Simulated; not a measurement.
# Hf2C2O8, a composed functional: a self-consistent calculation at fixed positions

Program: an electronic-structure code (development build), plane waves with its own PAW datasets. The cell is a known structure type with other elements put in, at an estimated volume, with no exact symmetry. It was generated, and needn't be a real material.

## Input

Lengths are in Å, energies in eV and positions fractional. Keys for the starting density, mixing and convergence are left out.

```yaml
crystal:
  lattice:
    - [-3.21341333, 3.13128157, 2.75963462]
    - [3.32305258, -3.18974635, 2.94491392]
    - [3.23683397, 3.21316699, -2.82407218]
  atoms:
    - { symbol: Hf, position: [0.856362, 0.112199, 0.745355] }
    - { symbol: Hf, position: [0.11695, 0.869412, 0.248059] }
    - { symbol: C, position: [0.371387, 0.628392, 0.749103] }
    - { symbol: C, position: [0.621325, 0.372279, 0.249125] }
    - { symbol: O, position: [0.262235, 0.209469, 0.068606] }
    - { symbol: O, position: [0.178753, 0.623782, 0.930409] }
    - { symbol: O, position: [0.631046, 0.206602, 0.430376] }
    - { symbol: O, position: [0.185418, 0.249189, 0.564744] }
    - { symbol: O, position: [0.736543, 0.813239, 0.939701] }
    - { symbol: O, position: [0.787588, 0.734172, 0.432166] }
    - { symbol: O, position: [0.374881, 0.803054, 0.561663] }
    - { symbol: O, position: [0.799095, 0.348419, 0.056084] }
kpoints:
  mp_grid: { grid: [4, 4, 4], shift: [0.0, 0.5, 0.0] }
magnetization:
  spin_polarized: false
scf:
  occupations: { method: fermi_dirac, width: 0.0169 }
  lower_state_search: "off"
hamiltonian:
  pseudopotentials: { kind: paw }
  xc: { exchange: r2scan, correlation: pbesol }
basis:
  ecutwfc: 500
```

## Result

- Free energy: -36558.4864 eV per cell, -3046.5405 eV per atom (its zero depends on the PAW datasets)
- Energy extrapolated to zero smearing: -36558.4864 eV per cell
- Valence electrons: 108
- k-points at the start of the run: 32
- Spin: not polarised

Electrons near each atom are the smooth valence density's integral over a sphere (radii in Å: Hf 1.40, C 1.06, O 0.95). The spheres may overlap, only waves up to 11 Å⁻¹ are summed, and the values aren't ionic charges.

| Atom | Electrons |
|---|---|
| Hf 1 | 24.50 |
| Hf 2 | 24.28 |
| C 3 | 3.87 |
| C 4 | 4.07 |
| O 5 | 5.85 |
| O 6 | 5.78 |
| O 7 | 5.87 |
| O 8 | 5.75 |
| O 9 | 5.87 |
| O 10 | 5.79 |
| O 11 | 5.88 |
| O 12 | 5.81 |

Long-wave Fourier components of the smooth valence density, as its integral over the cell times exp(-iG·r), in electrons:

| h k l | d, Å | Re | Im |
|---|---|---|---|
| 0 0 1 | 4.577 | -0.23 | -0.18 |
| 1 -1 0 | 4.541 | -0.45 | 1.13 |
| 0 1 0 | 4.385 | 25.5 | 0.72 |
| 0 1 -1 | 4.284 | -23.8 | -1.79 |
| 1 0 -1 | 4.224 | 25.7 | 1.18 |
| 1 0 0 | 4.197 | 23.3 | 2.93 |
| 1 -1 -1 | 3.278 | 45.5 | 1.38 |
| 1 -1 1 | 3.172 | -45.8 | -1.88 |
| 1 1 -1 | 2.850 | 1.04 | 2.60 |
| 1 -2 0 | 2.633 | -9.44 | 0.94 |
| 0 1 1 | 2.626 | 9.78 | 1.06 |
| 1 -2 1 | 2.583 | -12.4 | 0.59 |
| 1 0 -2 | 2.575 | -9.58 | -0.11 |
| 0 1 -2 | 2.561 | -10.4 | -0.02 |

This state isn't known to be the ground state.
